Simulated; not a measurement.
# Co8P8, PBE +U: a self-consistent calculation at fixed positions

Program: an electronic-structure code (development build), plane waves with its own PAW datasets. The cell is a slab in vacuum. It was generated, and needn't be a real material.

## Input

Lengths are in Å, energies in eV and positions fractional. Keys for the starting density, mixing and convergence are left out.

```yaml
crystal:
  lattice:
    - [6.064985, 0.0, 0.0]
    - [0.32732, 4.860705, 0.0]
    - [0.0, 0.0, 21.95118123]
  atoms:
    - { symbol: Co, position: [0.22014, 0.986693, 0.54347696], spin: 3.0 }
    - { symbol: Co, position: [0.323682, 0.987577, 0.39368894], spin: 3.0 }
    - { symbol: Co, position: [0.705268, 0.46194, 0.60930985], spin: 3.0 }
    - { symbol: Co, position: [0.826707, 0.495151, 0.45377735], spin: 3.0 }
    - { symbol: Co, position: [0.833701, 0.935912, 0.61194038], spin: -3.0 }
    - { symbol: Co, position: [0.701651, 0.978092, 0.45996947], spin: -3.0 }
    - { symbol: Co, position: [0.347278, 0.469398, 0.54658571], spin: -3.0 }
    - { symbol: Co, position: [0.213792, 0.492424, 0.3893622], spin: -3.0 }
    - { symbol: P, position: [0.062211, 0.137997, 0.46424872], spin: 0.0 }
    - { symbol: P, position: [0.459316, 0.772809, 0.61204383], spin: 0.0 }
    - { symbol: P, position: [0.564673, 0.32826, 0.38905965], spin: 0.0 }
    - { symbol: P, position: [0.971116, 0.650844, 0.53739609], spin: 0.0 }
    - { symbol: P, position: [0.95745, 0.814559, 0.3872229], spin: 0.0 }
    - { symbol: P, position: [0.567808, 0.136632, 0.54310024], spin: 0.0 }
    - { symbol: P, position: [0.446878, 0.63956, 0.45908005], spin: 0.0 }
    - { symbol: P, position: [0.073361, 0.274267, 0.6127771], spin: 0.0 }
kpoints:
  mp_grid: { grid: [3, 4, 1], shift: [0.5, 0.5, 0.0] }
magnetization:
  spin_polarized: true
scf:
  occupations: { method: fermi_dirac }
hamiltonian:
  pseudopotentials: { kind: paw }
  xc: pbe
  hubbard:
    projectors: all-electron-ortho-atomic
    sites: [{ species: Co, l: d, u: 4.85, j: 0.61 }]
efield:
  axis: 3
  dipole_correction: true
  amplitude: -0.143
basis:
  ecutwfc: 420
```

## Result

- Free energy: -47035.5067 eV per cell, -2939.7192 eV per atom (its zero depends on the PAW datasets)
- Energy extrapolated to zero smearing: -47035.4350 eV per cell
- Valence electrons: 176
- k-points at the start of the run: 6
- Spin: collinear
- Total spin moment of the cell: about 0.7 μB

Electrons near each atom are the smooth valence density's integral over a sphere (radii in Å: Co 1.39, P 1.39). The spheres may overlap, only waves up to 11 Å⁻¹ are summed, and the values aren't ionic charges. The spin moments are the program's own, from other spheres that don't overlap.

| Atom | Electrons | Spin moment, μB |
|---|---|---|
| Co 1 | 17.48 | 1.20 |
| Co 2 | 16.80 | 1.73 |
| Co 3 | 16.97 | 1.64 |
| Co 4 | 17.31 | 1.29 |
| Co 5 | 16.75 | -1.72 |
| Co 6 | 17.23 | -1.31 |
| Co 7 | 17.60 | -0.75 |
| Co 8 | 17.00 | -1.62 |
| P 9 | 5.08 | -0.03 |
| P 10 | 5.01 | -0.02 |
| P 11 | 4.86 | -0.01 |
| P 12 | 4.88 | 0.00 |
| P 13 | 4.81 | 0.05 |
| P 14 | 5.34 | 0.04 |
| P 15 | 5.11 | 0.04 |
| P 16 | 4.66 | 0.01 |

Long-wave Fourier components of the smooth valence density, as its integral over the cell times exp(-iG·r), in electrons:

| h k l | d, Å | Re | Im |
|---|---|---|---|
| 0 0 1 | 21.951 | -151 | 0.93 |
| 0 0 2 | 10.976 | 88.3 | -1.12 |
| 0 0 3 | 7.317 | -16.6 | 0.41 |
| 1 0 0 | 6.051 | -3.39 | -0.68 |
| 1 0 1 | 5.834 | -15.3 | 2.01 |
| 1 0 -1 | 5.834 | 22.1 | -0.74 |
| 0 0 4 | 5.488 | -35.0 | 0.68 |
| 1 0 2 | 5.299 | 20.0 | -1.65 |
| 1 0 -2 | 5.299 | -26.6 | 0.83 |
| 0 1 0 | 4.861 | -0.83 | 3.06 |
| 0 1 1 | 4.746 | 0.08 | -1.65 |
| 0 1 -1 | 4.746 | 0.41 | -3.07 |
| 1 0 3 | 4.663 | -4.80 | -1.22 |
| 1 0 -3 | 4.663 | 10.1 | 0.89 |

This state isn't known to be the ground state.
